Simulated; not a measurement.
# SrPt3Al2, LDA: a self-consistent calculation at fixed positions

Program: an electronic-structure code (development build), plane waves with its own PAW datasets. The cell is strained, with displaced atoms. It was generated, and needn't be a real material.

## Input

Lengths are in Å, energies in eV and positions fractional. Keys for the starting density, mixing and convergence are left out.

```yaml
crystal:
  lattice:
    - [5.505553, -0.106774, -0.002693]
    - [-2.845246, 5.087065, 0.045978]
    - [-0.001852, 0.035437, 3.82747]
  atoms:
    - { symbol: Sr, position: [0.003677, 0.012099, 0.992048] }
    - { symbol: Pt, position: [0.507619, 0.009629, 0.507166] }
    - { symbol: Pt, position: [0.511658, 0.510438, 0.535235] }
    - { symbol: Pt, position: [0.017788, 0.500052, 0.48089] }
    - { symbol: Al, position: [0.67886, 0.358195, 0.009364] }
    - { symbol: Al, position: [0.340345, 0.680667, 0.029155] }
kpoints:
  mp_grid: { grid: [4, 4, 5], shift: [0.0, 0.5, 0.0] }
magnetization:
  spin_polarized: false
scf:
  occupations: { method: fermi_dirac }
  lower_state_search: "off"
hamiltonian:
  pseudopotentials: { kind: paw }
  xc: lda
basis:
  ecutwfc: 420
```

## Result

- Free energy: -41211.0268 eV per cell, -6868.5045 eV per atom (its zero depends on the PAW datasets)
- Energy extrapolated to zero smearing: -41210.9976 eV per cell
- Valence electrons: 70
- k-points at the start of the run: 40
- Spin: not polarised

Electrons near each atom are the smooth valence density's integral over a sphere (radii in Å: Sr 1.40, Pt 1.40, Al 1.40). The spheres may overlap, only waves up to 11 Å⁻¹ are summed, and the values aren't ionic charges.

| Atom | Electrons |
|---|---|
| Sr 1 | 8.10 |
| Pt 2 | 17.12 |
| Pt 3 | 17.21 |
| Pt 4 | 17.27 |
| Al 5 | 2.68 |
| Al 6 | 2.75 |

Long-wave Fourier components of the smooth valence density, as its integral over the cell times exp(-iG·r), in electrons:

| h k l | d, Å | Re | Im |
|---|---|---|---|
| 0 1 0 | 5.030 | -9.48 | -0.25 |
| 1 -1 0 | 4.906 | -9.16 | 1.63 |
| 1 0 0 | 4.753 | -9.15 | 0.07 |
| 0 0 1 | 3.827 | -30.7 | 1.90 |
| 0 1 1 | 3.073 | 14.8 | -0.63 |
| 1 -1 -1 | 3.031 | 15.0 | -4.38 |
| 0 1 -1 | 3.019 | 14.7 | -0.06 |
| 1 -1 1 | 3.004 | 15.3 | 2.81 |
| 1 0 1 | 2.993 | 14.3 | -4.06 |
| 1 0 -1 | 2.969 | 15.1 | 3.72 |
| 1 -2 0 | 2.913 | -5.42 | -1.79 |
| 1 1 0 | 2.817 | -5.31 | 0.28 |
| 2 -1 0 | 2.751 | -4.99 | 2.82 |
| 0 2 0 | 2.515 | 30.2 | -2.77 |

This state isn't known to be the ground state.
